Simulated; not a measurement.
# SnCs2Cl6, r2SCAN: a self-consistent calculation at fixed positions

Program: an electronic-structure code (development build), plane waves with its own PAW datasets. The cell is a slab in vacuum. It was generated, and needn't be a real material.

## Input

Lengths are in Å, energies in eV and positions fractional. Keys for the starting density, mixing and convergence are left out.

```yaml
crystal:
  lattice:
    - [7.102702, 0.0, 0.0]
    - [-3.634813, -6.285665, 0.0]
    - [0.0, 0.0, 15.060183]
  atoms:
    - { symbol: Sn, position: [0.253704, 0.664486, 0.342509] }
    - { symbol: Cs, position: [0.293028, 0.6705, 0.057066] }
    - { symbol: Cs, position: [0.945452, 0.034688, 0.248528] }
    - { symbol: Cl, position: [0.274623, 0.196731, 0.038989] }
    - { symbol: Cl, position: [0.808684, 0.201079, 0.052612] }
    - { symbol: Cl, position: [0.977384, 0.54989, 0.241807] }
    - { symbol: Cl, position: [0.434385, 0.510497, 0.255028] }
    - { symbol: Cl, position: [0.422291, 0.987345, 0.237298] }
    - { symbol: Cl, position: [0.75935, 0.706044, 0.035691] }
kpoints:
  mp_grid: { grid: [3, 3, 1], shift: [0.5, 0.0, 0.0] }
magnetization:
  spin_polarized: false
scf:
  occupations: { method: fermi_dirac }
hamiltonian:
  pseudopotentials: { kind: paw }
  xc: r2scan
basis:
  ecutwfc: 500
```

## Result

- Free energy: -23921.6142 eV per cell, -2657.9571 eV per atom (its zero depends on the PAW datasets)
- Energy extrapolated to zero smearing: -23921.4672 eV per cell
- Valence electrons: 74
- k-points at the start of the run: 5
- Spin: not polarised

Electrons near each atom are the smooth valence density's integral over a sphere (radii in Å: Sn 1.40, Cs 1.40, Cl 1.28). The spheres may overlap, only waves up to 11 Å⁻¹ are summed, and the values aren't ionic charges.

| Atom | Electrons |
|---|---|
| Sn 1 | 12.21 |
| Cs 2 | 6.70 |
| Cs 3 | 6.68 |
| Cl 4 | 5.97 |
| Cl 5 | 5.98 |
| Cl 6 | 6.30 |
| Cl 7 | 6.22 |
| Cl 8 | 6.20 |
| Cl 9 | 5.99 |

Long-wave Fourier components of the smooth valence density, as the integral over the cell of the density times exp(-iG·r), in electrons:

| h k l | d, Å | Re | Im |
|---|---|---|---|
| 0 0 1 | 15.060 | 21.2 | -48.7 |
| 0 0 2 | 7.530 | -9.38 | -4.43 |
| 0 1 0 | 6.286 | -6.40 | 11.7 |
| 1 -1 0 | 6.219 | -8.49 | 11.1 |
| 1 0 0 | 6.149 | 0.74 | -14.7 |
| 0 1 1 | 5.801 | 12.6 | -0.57 |
| 0 1 -1 | 5.801 | -6.82 | -10.1 |
| 1 -1 1 | 5.748 | 14.4 | 8.24 |
| 1 -1 -1 | 5.748 | -1.47 | -9.58 |
| 1 0 1 | 5.692 | -12.1 | 5.06 |
| 1 0 -1 | 5.692 | 12.5 | 6.67 |
| 0 0 3 | 5.020 | 23.2 | 3.52 |
| 0 1 2 | 4.825 | -6.99 | -10.3 |
| 0 1 -2 | 4.825 | 9.68 | 0.32 |

This state isn't known to be the ground state.
